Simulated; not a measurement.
# S8Tl4Au2P2, RPBE: a self-consistent calculation at fixed positions

Program: an electronic-structure code (development build), plane waves with its own PAW datasets. The cell is strained, with displaced atoms. It was generated, and needn't be a real material.

## Input

Lengths are in Å, energies in eV and positions fractional. Keys for the starting density, mixing and convergence are left out.

```yaml
crystal:
  lattice:
    - [6.317367, -0.09366, -0.03222]
    - [-0.096705, 6.61325, 0.158152]
    - [-0.647915, 0.226445, 9.326192]
  atoms:
    - { symbol: S, position: [0.873723, 0.501828, 0.230026] }
    - { symbol: S, position: [0.114893, 0.991689, 0.776822] }
    - { symbol: S, position: [0.131303, 0.501299, 0.768125] }
    - { symbol: S, position: [0.885036, 0.022656, 0.22585] }
    - { symbol: Tl, position: [0.4217, 0.247861, 0.156404] }
    - { symbol: Tl, position: [0.56865, 0.739244, 0.852566] }
    - { symbol: S, position: [0.285974, 0.23866, 0.505703] }
    - { symbol: S, position: [0.687183, 0.734384, 0.488256] }
    - { symbol: Au, position: [0.0185, 0.487701, 0.001338] }
    - { symbol: Au, position: [0.998845, 0.996772, 0.995822] }
    - { symbol: P, position: [0.28789, 0.262464, 0.72447] }
    - { symbol: P, position: [0.703814, 0.746646, 0.272923] }
    - { symbol: Tl, position: [0.805974, 0.245669, 0.536017] }
    - { symbol: Tl, position: [0.217372, 0.755654, 0.458876] }
    - { symbol: S, position: [0.554794, 0.247363, 0.848739] }
    - { symbol: S, position: [0.449994, 0.740151, 0.143867] }
kpoints:
  mp_grid: { grid: [3, 3, 2], shift: [0.5, 0.5, 0.0] }
magnetization:
  spin_polarized: false
scf:
  occupations: { method: fermi_dirac }
  lower_state_search: "off"
hamiltonian:
  pseudopotentials: { kind: paw }
  xc: rpbe
basis:
  ecutwfc: 420
```

## Result

- Free energy: -80930.3653 eV per cell, -5058.1478 eV per atom (its zero depends on the PAW datasets)
- Energy extrapolated to zero smearing: -80930.3651 eV per cell
- Valence electrons: 148
- k-points at the start of the run: 10
- Spin: not polarised

Electrons near each atom are the smooth valence density's integral over a sphere (radii in Å: S 1.32, Tl 1.40, Au 1.40, P 1.39). The spheres may overlap, only waves up to 11 Å⁻¹ are summed, and the values aren't ionic charges.

| Atom | Electrons |
|---|---|
| S 1 | 5.52 |
| S 2 | 5.58 |
| S 3 | 5.64 |
| S 4 | 5.45 |
| Tl 5 | 11.14 |
| Tl 6 | 11.16 |
| S 7 | 5.41 |
| S 8 | 5.45 |
| Au 9 | 17.84 |
| Au 10 | 17.98 |
| P 11 | 5.75 |
| P 12 | 5.70 |
| Tl 13 | 11.16 |
| Tl 14 | 11.16 |
| S 15 | 5.50 |
| S 16 | 5.57 |

Long-wave Fourier components of the smooth valence density, as the integral over the cell of the density times exp(-iG·r), in electrons:

| h k l | d, Å | Re | Im |
|---|---|---|---|
| 0 0 1 | 9.315 | 23.8 | -0.51 |
| 0 1 0 | 6.606 | -0.62 | -1.39 |
| 1 0 0 | 6.298 | 19.8 | -3.11 |
| 0 1 1 | 5.512 | 1.79 | -0.12 |
| 1 0 -1 | 5.405 | 10.4 | -1.90 |
| 0 1 -1 | 5.273 | -2.61 | -0.25 |
| 1 0 1 | 5.048 | 20.2 | -0.55 |
| 0 0 2 | 4.657 | 25.2 | 1.64 |
| 1 -1 0 | 4.619 | 2.57 | 4.63 |
| 1 1 0 | 4.500 | 0.83 | -2.37 |
| 1 -1 -1 | 4.289 | 19.6 | 1.20 |
| 1 1 -1 | 4.085 | -16.7 | 1.43 |
| 1 1 1 | 4.020 | -5.58 | 3.70 |
| 1 -1 1 | 4.002 | 5.24 | 2.55 |

This state isn't known to be the ground state.
